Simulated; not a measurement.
# EuCl2, a composed functional: a self-consistent calculation at fixed positions

Program: an electronic-structure code (development build), plane waves with its own PAW datasets. The cell is a known structure type with other elements put in, then strained and with its atoms displaced. It was generated, and needn't be a real material.

## Input

Lengths are in Å, energies in eV and positions fractional. Keys for the starting density, mixing and convergence are left out.

```yaml
crystal:
  lattice:
    - [-0.00941, 3.442745, 3.460897]
    - [3.436451, 0.000859, 3.450628]
    - [3.454375, 3.450399, -0.017065]
  atoms:
    - { symbol: Eu, position: [0.986214, 0.994534, 0.027108] }
    - { symbol: Cl, position: [0.271316, 0.265517, 0.246368] }
    - { symbol: Cl, position: [0.745259, 0.7555, 0.7566] }
kpoints:
  mp_grid: { grid: [5, 5, 5], shift: [0.0, 0.0, 0.5] }
magnetization:
  spin_polarized: false
scf:
  occupations: { method: fermi_dirac }
  lower_state_search: standard
hamiltonian:
  pseudopotentials: { kind: paw }
  xc: { exchange: r2scan, correlation: pbesol }
basis:
  ecutwfc: 500
```

## Result

- Free energy: -10964.9424 eV per cell, -3654.9808 eV per atom (its zero depends on the PAW datasets)
- Energy extrapolated to zero smearing: -10964.8719 eV per cell
- Valence electrons: 31
- k-points at the start of the run: 63
- Spin: not polarised

Electrons near each atom are the smooth valence density's integral over a sphere (radii in Å: Eu 1.40, Cl 1.28). The spheres may overlap, only waves up to 11 Å⁻¹ are summed, and the values aren't ionic charges.

| Atom | Electrons |
|---|---|
| Eu 1 | 14.75 |
| Cl 2 | 6.30 |
| Cl 3 | 6.30 |

Long-wave Fourier components of the smooth valence density, as its integral over the cell times exp(-iG·r), in electrons:

| h k l | d, Å | Re | Im |
|---|---|---|---|
| 0 0 1 | 4.004 | 12.1 | -2.03 |
| 1 0 0 | 3.992 | 11.1 | 1.07 |
| 1 1 1 | 3.978 | 12.7 | -0.69 |
| 0 1 0 | 3.977 | 11.6 | 0.43 |
| 1 1 0 | 3.464 | 2.42 | 2.35 |
| 0 1 1 | 3.450 | 2.32 | -0.84 |
| 1 0 1 | 3.446 | 2.38 | -0.39 |
| 1 0 -1 | 2.454 | 12.7 | 1.83 |
| 0 1 -1 | 2.446 | 12.7 | 1.35 |
| 1 1 2 | 2.441 | 12.7 | -2.41 |
| 2 1 1 | 2.441 | 12.7 | -0.57 |
| 1 -1 0 | 2.435 | 12.8 | 0.49 |
| 1 2 1 | 2.435 | 12.7 | -1.05 |
| 1 1 -1 | 2.093 | 5.76 | 1.92 |

This state isn't known to be the ground state.
